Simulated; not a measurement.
# CaF6Ti, r2SCAN0: a self-consistent calculation at fixed positions

Program: an electronic-structure code (development build), plane waves with its own PAW datasets. The cell is strained, with displaced atoms. It was generated, and needn't be a real material.

## Input

Lengths are in Å, energies in eV and positions fractional. Keys for the starting density, mixing and convergence are left out.

```yaml
crystal:
  lattice:
    - [3.000676, 1.736742, 4.890974]
    - [-2.985381, 1.718025, 4.888225]
    - [-3.009238, -5.188193, -0.00255]
  atoms:
    - { symbol: Ca, position: [0.013685, 0.48731, 0.502898] }
    - { symbol: F, position: [0.468972, 0.732727, 0.243696] }
    - { symbol: F, position: [0.928379, 0.224443, 0.718225] }
    - { symbol: F, position: [0.947356, 0.24625, 0.220637] }
    - { symbol: F, position: [0.539865, 0.266176, 0.770342] }
    - { symbol: F, position: [0.036223, 0.768614, 0.771302] }
    - { symbol: F, position: [0.026943, 0.778393, 0.259026] }
    - { symbol: Ti, position: [0.998432, 0.004462, 0.995219] }
kpoints:
  mp_grid: { grid: [3, 2, 2], shift: [0, 0, 0] }
magnetization:
  spin_polarized: false
scf:
  occupations: { method: fermi_dirac, width: 0.0353 }
hamiltonian:
  pseudopotentials: { kind: paw }
  xc: r2scan0
basis:
  ecutwfc: 500
```

## Result

The hybrid ran on the mesh above. Its free energy and density were then corrected to a 4×4×4 mesh, by adding the change that an r2SCAN run showed between the two meshes.

- Free energy: -9193.1095 eV per cell, -1149.1387 eV per atom (its zero depends on the PAW datasets)
- Valence electrons: 64
- k-points at the start of the run: 8
- Spin: not polarised

Electrons near each atom are the smooth valence density's integral over a sphere (radii in Å: Ca 1.40, F 0.96, Ti 1.40). The spheres may overlap, only waves up to 11 Å⁻¹ are summed, and the values aren't ionic charges.

| Atom | Electrons |
|---|---|
| Ca 1 | 8.39 |
| F 2 | 6.74 |
| F 3 | 6.77 |
| F 4 | 6.76 |
| F 5 | 6.77 |
| F 6 | 6.75 |
| F 7 | 6.75 |
| Ti 8 | 11.41 |

Long-wave Fourier components of the smooth valence density, as its integral over the cell times exp(-iG·r), in electrons:

| h k l | d, Å | Re | Im |
|---|---|---|---|
| 1 0 -1 | 4.900 | 4.21 | 0.51 |
| 1 1 0 | 4.889 | 16.4 | 0.62 |
| 0 0 1 | 4.883 | 3.09 | 0.23 |
| 0 1 0 | 4.874 | 3.36 | -0.85 |
| 0 1 1 | 4.238 | 27.5 | 0.96 |
| 1 1 -1 | 4.231 | 28.3 | -1.04 |
| 1 0 0 | 4.226 | 27.1 | 2.16 |
| 1 0 -2 | 2.999 | 1.36 | 0.04 |
| 2 1 -1 | 2.998 | 3.93 | -2.04 |
| 1 -1 -1 | 2.993 | 1.30 | -0.88 |
| 1 1 1 | 2.992 | 1.61 | 2.18 |
| 1 2 0 | 2.990 | 3.69 | -0.76 |
| 0 1 -1 | 2.983 | 1.31 | -0.28 |
| 1 -1 -2 | 2.558 | -1.53 | 0.41 |

This state isn't known to be the ground state.
